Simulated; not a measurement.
# NiMn, PBE: a self-consistent calculation at fixed positions

Program: an electronic-structure code (development build), plane waves with its own PAW datasets. The cell is a known structure type with other elements put in, at an estimated volume. It was generated, and needn't be a real material.

## Input

Lengths are in Å, energies in eV and positions fractional. Keys for the starting density, mixing and convergence are left out.

```yaml
crystal:
  lattice:
    - [2.61523292, 0.0, 0.0]
    - [-1.30761646, 2.26485814, 0.0]
    - [0.0, 0.0, 4.23667733]
  atoms:
    - { symbol: Ni, position: [0.333333333, 0.666666667, 0.25], spin: 1.8, spin_axis: [-0.26463, -0.58379, -0.76757] }
    - { symbol: Mn, position: [0.666666667, 0.333333333, 0.75], spin: 4.05, spin_axis: [0.80047, -0.23264, 0.55238] }
kpoints:
  mp_grid: { grid: [8, 8, 4], shift: [0.0, 0.0, 0.5] }
magnetization:
  noncollinear: true
  spin_orbit: false
scf:
  occupations: { method: fermi_dirac }
hamiltonian:
  pseudopotentials: { kind: paw }
  xc: pbe
basis:
  ecutwfc: 420
```

## Result

The moments were held by a constraint that the input above leaves out: spin_locking {"lock_directions": true}.

- Free energy: -9738.1502 eV per cell, -4869.0751 eV per atom (its zero depends on the PAW datasets)
- Energy extrapolated to zero smearing: -9738.0767 eV per cell
- Valence electrons: 33
- k-points at the start of the run: 20
- Spin: spinor wavefunctions
- Total spin moment of the cell: about (1.6, -0.5, 1.1) μB

Electrons near each atom are the smooth valence density's integral over a sphere (radii in Å: Ni 1.38, Mn 1.40). The spheres may overlap, only waves up to 11 Å⁻¹ are summed, and the values aren't ionic charges. The spin moments are the program's own, under a smooth weight round each atom that overlaps its neighbours', so an atom can show some of a neighbour's spin and they needn't add up to the total.

| Atom | Electrons | Spin moment (x, y, z), μB |
|---|---|---|
| Ni 1 | 17.72 | 0.03, -0.01, 0.02 |
| Mn 2 | 14.66 | 1.53, -0.45, 1.06 |

Long-wave Fourier components of the smooth valence density, as the integral over the cell of the density times exp(-iG·r), in electrons:

| h k l | d, Å | Re | Im |
|---|---|---|---|
| 0 0 1 | 4.237 | 0.00 | -3.19 |
| 0 1 0 | 2.265 | -9.93 | 2.70 |
| 1 0 0 | 2.265 | -9.93 | -2.70 |
| 1 -1 0 | 2.265 | -9.93 | 2.70 |
| 0 0 2 | 2.118 | -18.8 | 0.00 |
| 1 0 1 | 1.997 | -15.5 | 1.49 |
| 1 0 -1 | 1.997 | 15.5 | -1.49 |
| 1 -1 1 | 1.997 | 15.5 | 1.49 |
| 1 -1 -1 | 1.997 | -15.5 | -1.49 |
| 0 1 1 | 1.997 | 15.5 | 1.49 |
| 0 1 -1 | 1.997 | -15.5 | -1.49 |
| 0 1 2 | 1.547 | 6.80 | -2.29 |
| 0 1 -2 | 1.547 | 6.80 | -2.29 |
| 1 0 2 | 1.547 | 6.80 | 2.29 |
